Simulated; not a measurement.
# Ti2YbSi2, r2SCAN: a self-consistent calculation at fixed positions

Program: an electronic-structure code (development build), plane waves with its own PAW datasets. The cell is a known structure type with other elements put in, at an estimated volume. It was generated, and needn't be a real material.

## Input

Lengths are in Å, energies in eV and positions fractional. Keys for the starting density, mixing and convergence are left out.

```yaml
crystal:
  lattice:
    - [0.0, 4.103873, 0.0]
    - [4.103873, 0.0, 0.0]
    - [2.051937, 2.051937, -4.943713]
  atoms:
    - { symbol: Ti, position: [0.75, 0.25, 0.5] }
    - { symbol: Ti, position: [0.25, 0.75, 0.5] }
    - { symbol: Yb, position: [0.0, 0.0, 0.0] }
    - { symbol: Si, position: [0.375, 0.375, 0.25] }
    - { symbol: Si, position: [0.625, 0.625, 0.75] }
kpoints:
  mp_grid: { grid: [5, 5, 4], shift: [0.5, 0.5, 0.5] }
magnetization:
  spin_polarized: false
scf:
  occupations: { method: fermi_dirac }
  lower_state_search: "off"
hamiltonian:
  pseudopotentials: { kind: paw }
  xc: r2scan
basis:
  ecutwfc: 500
```

## Result

- Free energy: -20094.5930 eV per cell, -4018.9186 eV per atom (its zero depends on the PAW datasets)
- Energy extrapolated to zero smearing: -20094.5019 eV per cell
- Valence electrons: 56
- k-points at the start of the run: 30
- Spin: not polarised

Electrons near each atom are the smooth valence density's integral over a sphere (radii in Å: Ti 1.40, Yb 1.40, Si 1.40). The spheres may overlap, only waves up to 11 Å⁻¹ are summed, and the values aren't ionic charges.

| Atom | Electrons |
|---|---|
| Ti 1 | 11.35 |
| Ti 2 | 11.35 |
| Yb 3 | 22.06 |
| Si 4 | 3.93 |
| Si 5 | 3.93 |

Long-wave Fourier components of the smooth valence density, as its integral over the cell times exp(-iG·r), in electrons:

| h k l | d, Å | Re | Im |
|---|---|---|---|
| 0 0 1 | 4.944 | 0.68 | 0.00 |
| 0 1 0 | 3.790 | 15.9 | 0.00 |
| 0 1 1 | 3.790 | 15.9 | 0.00 |
| 1 0 0 | 3.790 | 15.9 | 0.00 |
| 1 0 1 | 3.790 | 15.9 | 0.00 |
| 1 1 1 | 2.902 | 4.03 | 0.00 |
| 1 -1 0 | 2.902 | 4.03 | 0.00 |
| 0 1 2 | 2.570 | 15.8 | 0.00 |
| 0 1 -1 | 2.570 | 15.8 | 0.00 |
| 1 0 2 | 2.570 | 15.8 | 0.00 |
| 1 0 -1 | 2.570 | 15.8 | 0.00 |
| 1 1 0 | 2.503 | 26.9 | 0.00 |
| 1 1 2 | 2.503 | 26.9 | 0.00 |
| 1 -1 1 | 2.503 | 26.9 | 0.00 |

This state isn't known to be the ground state.
